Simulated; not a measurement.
# Zn12Ge6La4, r2SCAN: a self-consistent calculation at fixed positions

Program: an electronic-structure code (development build), plane waves with its own PAW datasets. The cell is disordered. It was generated, and needn't be a real material.

## Input

Lengths are in Å, energies in eV and positions fractional. Keys for the starting density, mixing and convergence are left out.

```yaml
crystal:
  lattice:
    - [8.743021, 0.406902, 0.872399]
    - [0.432329, 8.059508, 1.11377]
    - [-0.661208, -0.669849, 6.464683]
  atoms:
    - { symbol: Zn, position: [0.154573, 0.555566, 0.945494] }
    - { symbol: Zn, position: [0.477243, 0.887632, 0.353882] }
    - { symbol: Zn, position: [0.653923, 0.460957, 0.885049] }
    - { symbol: Zn, position: [0.61296, 0.742176, 0.044604] }
    - { symbol: Zn, position: [0.942685, 0.77648, 0.762881] }
    - { symbol: Zn, position: [0.199158, 0.960317, 0.430224] }
    - { symbol: Ge, position: [0.207425, 0.449902, 0.302772] }
    - { symbol: Ge, position: [0.884837, 0.429006, 0.12008] }
    - { symbol: Ge, position: [0.86698, 0.834611, 0.149307] }
    - { symbol: Ge, position: [0.056616, 0.71002, 0.415577] }
    - { symbol: Ge, position: [0.226713, 0.814293, 0.776797] }
    - { symbol: Ge, position: [0.887227, 0.004372, 0.494011] }
    - { symbol: La, position: [0.728547, 0.614242, 0.472898] }
    - { symbol: La, position: [0.654113, 0.15884, 0.172606] }
    - { symbol: La, position: [0.412772, 0.107103, 0.735679] }
    - { symbol: La, position: [0.020436, 0.108775, 0.926975] }
    - { symbol: Zn, position: [0.018303, 0.426585, 0.663038] }
    - { symbol: Zn, position: [0.462666, 0.508304, 0.168055] }
    - { symbol: Zn, position: [0.304372, 0.16563, 0.181586] }
    - { symbol: Zn, position: [0.710822, 0.248486, 0.615665] }
    - { symbol: Zn, position: [0.320507, 0.541764, 0.626437] }
    - { symbol: Zn, position: [0.036627, 0.231064, 0.368284] }
kpoints:
  mp_grid: { grid: [2, 3, 3], shift: [0.5, 0.0, 0.0] }
magnetization:
  spin_polarized: false
scf:
  occupations: { method: fermi_dirac, width: 0.0229 }
  lower_state_search: "off"
hamiltonian:
  pseudopotentials: { kind: paw }
  xc: r2scan
basis:
  ecutwfc: 500
```

## Result

- Free energy: -90783.2413 eV per cell, -4126.5110 eV per atom (its zero depends on the PAW datasets)
- Energy extrapolated to zero smearing: -90783.2309 eV per cell
- Valence electrons: 272
- k-points at the start of the run: 9
- Spin: not polarised

Electrons near each atom are the smooth valence density's integral over a sphere (radii in Å: Zn 1.40, Ge 1.40, La 1.40). The spheres may overlap, only waves up to 11 Å⁻¹ are summed, and the values aren't ionic charges.

| Atom | Electrons |
|---|---|
| Zn 1 | 11.34 |
| Zn 2 | 11.26 |
| Zn 3 | 11.40 |
| Zn 4 | 11.28 |
| Zn 5 | 11.47 |
| Zn 6 | 11.51 |
| Ge 7 | 13.18 |
| Ge 8 | 12.97 |
| Ge 9 | 13.07 |
| Ge 10 | 13.12 |
| Ge 11 | 13.07 |
| Ge 12 | 13.08 |
| La 13 | 8.30 |
| La 14 | 8.31 |
| La 15 | 8.20 |
| La 16 | 8.30 |
| Zn 17 | 11.28 |
| Zn 18 | 11.23 |
| Zn 19 | 11.38 |
| Zn 20 | 11.30 |
| Zn 21 | 11.23 |
| Zn 22 | 11.57 |

Long-wave Fourier components of the smooth valence density, as its integral over the cell times exp(-iG·r), in electrons:

| h k l | d, Å | Re | Im |
|---|---|---|---|
| 1 0 0 | 8.740 | 35.6 | -9.67 |
| 0 1 0 | 8.093 | -16.0 | 12.6 |
| 0 0 1 | 6.530 | -12.0 | -19.9 |
| 1 1 0 | 6.301 | 5.32 | 8.39 |
| 1 -1 0 | 5.631 | -2.74 | -2.11 |
| 1 0 -1 | 5.258 | -19.3 | 8.61 |
| 1 0 1 | 5.205 | -17.2 | 20.9 |
| 0 1 1 | 5.157 | -29.0 | -3.79 |
| 0 1 -1 | 5.010 | -11.8 | 7.72 |
| 1 1 1 | 4.570 | -17.5 | 20.0 |
| 1 1 -1 | 4.500 | -4.45 | -34.5 |
| 2 0 0 | 4.370 | -1.62 | -3.90 |
| 1 -1 -1 | 4.323 | -5.79 | 17.4 |
| 1 -1 1 | 4.208 | 31.8 | -29.2 |

This state isn't known to be the ground state.
